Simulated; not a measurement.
# Ba2Ir2F8, PBE: a self-consistent calculation at fixed positions

Program: an electronic-structure code (development build), plane waves with its own PAW datasets. The cell is a known structure type with other elements put in, then strained and with its atoms displaced. It was generated, and needn't be a real material.

## Input

Lengths are in Å, energies in eV and positions fractional. Keys for the starting density, mixing and convergence are left out.

```yaml
crystal:
  lattice:
    - [4.175358, 0.001328, 0.000146]
    - [2.085371, -7.255717, -0.001013]
    - [-0.000203, -0.00087, -5.803068]
  atoms:
    - { symbol: Ba, position: [0.12077, 0.711637, 0.025795] }
    - { symbol: Ba, position: [0.868803, 0.304048, 0.52084] }
    - { symbol: Ir, position: [0.608702, 0.815311, 0.504044] }
    - { symbol: Ir, position: [0.423055, 0.164265, 0.003688] }
    - { symbol: F, position: [0.314723, 0.406376, 0.790573] }
    - { symbol: F, position: [0.668631, 0.602561, 0.300908] }
    - { symbol: F, position: [0.331807, 0.330315, 0.275119] }
    - { symbol: F, position: [0.659358, 0.674745, 0.781344] }
    - { symbol: F, position: [0.535796, 0.936671, 0.184141] }
    - { symbol: F, position: [0.485744, 0.04619, 0.674977] }
    - { symbol: F, position: [0.912485, 0.149118, 0.977751] }
    - { symbol: F, position: [0.092933, 0.822558, 0.48476] }
kpoints:
  mp_grid: { grid: [5, 3, 3], shift: [0.5, 0.5, 0.5] }
magnetization:
  spin_polarized: false
scf:
  occupations: { method: fermi_dirac }
  lower_state_search: "off"
hamiltonian:
  pseudopotentials: { kind: paw }
  xc: pbe
basis:
  ecutwfc: 420
```

## Result

- Free energy: -42238.1326 eV per cell, -3519.8444 eV per atom (its zero depends on the PAW datasets)
- Energy extrapolated to zero smearing: -42238.0777 eV per cell
- Valence electrons: 110
- k-points at the start of the run: 23
- Spin: not polarised

Electrons near each atom are the smooth valence density's integral over a sphere (radii in Å: Ba 1.40, Ir 1.40, F 0.96). The spheres may overlap, only waves up to 11 Å⁻¹ are summed, and the values aren't ionic charges.

| Atom | Electrons |
|---|---|
| Ba 1 | 7.38 |
| Ba 2 | 7.38 |
| Ir 3 | 16.58 |
| Ir 4 | 16.28 |
| F 5 | 6.72 |
| F 6 | 6.78 |
| F 7 | 6.77 |
| F 8 | 6.81 |
| F 9 | 6.80 |
| F 10 | 6.78 |
| F 11 | 6.74 |
| F 12 | 6.75 |

Long-wave Fourier components of the smooth valence density, as its integral over the cell times exp(-iG·r), in electrons:

| h k l | d, Å | Re | Im |
|---|---|---|---|
| 0 1 0 | 7.256 | 11.7 | 2.80 |
| 0 0 1 | 5.803 | -0.55 | 0.04 |
| 0 1 1 | 4.533 | 5.02 | -21.1 |
| 0 1 -1 | 4.531 | 0.56 | -21.4 |
| 1 0 0 | 4.013 | -26.5 | 2.38 |
| 1 1 0 | 4.012 | -25.7 | 1.55 |
| 0 2 0 | 3.628 | -20.2 | -0.96 |
| 1 0 -1 | 3.301 | -0.42 | -12.2 |
| 1 0 1 | 3.301 | -0.47 | -11.5 |
| 1 1 1 | 3.300 | -0.26 | 13.3 |
| 1 1 -1 | 3.300 | 2.19 | 12.9 |
| 1 -1 0 | 3.162 | 6.73 | 1.54 |
| 1 2 0 | 3.160 | 3.81 | 0.18 |
| 0 2 1 | 3.077 | 8.39 | -24.6 |

This state isn't known to be the ground state.
